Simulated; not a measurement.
# Ba2F2Zn2Sb2, r2SCAN: a self-consistent calculation at fixed positions

Program: an electronic-structure code (development build), plane waves with its own PAW datasets. The cell is strained, with displaced atoms. It was generated, and needn't be a real material.

## Input

Lengths are in Å, energies in eV and positions fractional. Keys for the starting density, mixing and convergence are left out.

```yaml
crystal:
  lattice:
    - [4.347363, 0.050952, 0.025866]
    - [0.050952, 4.429065, -0.04155]
    - [0.05699, -0.091546, 9.615779]
  atoms:
    - { symbol: Ba, position: [0.76758, 0.725976, 0.381998] }
    - { symbol: Ba, position: [0.231376, 0.310257, 0.681624] }
    - { symbol: F, position: [0.255494, 0.804084, 0.506661] }
    - { symbol: F, position: [0.709668, 0.226084, 0.494665] }
    - { symbol: Zn, position: [0.229676, 0.791138, 0.01443] }
    - { symbol: Zn, position: [0.751284, 0.205486, 0.99854] }
    - { symbol: Sb, position: [0.275627, 0.365149, 0.2144] }
    - { symbol: Sb, position: [0.78935, 0.750745, 0.819432] }
kpoints:
  mp_grid: { grid: [4, 4, 2], shift: [0.0, 0.5, 0.5] }
magnetization:
  spin_polarized: false
scf:
  occupations: { method: cold, width: 0.0446 }
  lower_state_search: "off"
hamiltonian:
  pseudopotentials: { kind: paw }
  xc: r2scan
basis:
  ecutwfc: 500
```

## Result

- Free energy: -33205.9282 eV per cell, -4150.7410 eV per atom (its zero depends on the PAW datasets)
- Energy extrapolated to zero smearing: -33205.9282 eV per cell
- Valence electrons: 88
- k-points at the start of the run: 16
- Spin: not polarised

Electrons near each atom are the smooth valence density's integral over a sphere (radii in Å: Ba 1.40, F 0.96, Zn 1.40, Sb 1.40). The spheres may overlap, only waves up to 11 Å⁻¹ are summed, and the values aren't ionic charges.

| Atom | Electrons |
|---|---|
| Ba 1 | 7.47 |
| Ba 2 | 7.39 |
| F 3 | 6.75 |
| F 4 | 6.75 |
| Zn 5 | 11.08 |
| Zn 6 | 11.05 |
| Sb 7 | 13.20 |
| Sb 8 | 13.33 |

Long-wave Fourier components of the smooth valence density, as its integral over the cell times exp(-iG·r), in electrons:

| h k l | d, Å | Re | Im |
|---|---|---|---|
| 0 0 1 | 9.614 | 8.16 | 0.14 |
| 0 0 2 | 4.807 | 11.1 | 3.73 |
| 0 1 0 | 4.428 | -2.20 | 3.05 |
| 1 0 0 | 4.346 | 1.80 | -0.26 |
| 0 1 -1 | 4.051 | 11.5 | -4.53 |
| 0 1 1 | 3.993 | -7.78 | 7.07 |
| 1 0 1 | 3.979 | -9.28 | 4.91 |
| 1 0 -1 | 3.942 | 15.5 | -3.51 |
| 0 1 -2 | 3.288 | 28.8 | -0.10 |
| 1 0 2 | 3.244 | -21.5 | 7.66 |
| 0 1 2 | 3.226 | -0.42 | 5.37 |
| 0 0 3 | 3.205 | -3.25 | -1.23 |
| 1 0 -2 | 3.204 | 19.4 | 3.09 |
| 1 1 0 | 3.139 | 5.31 | 11.6 |

This state isn't known to be the ground state.
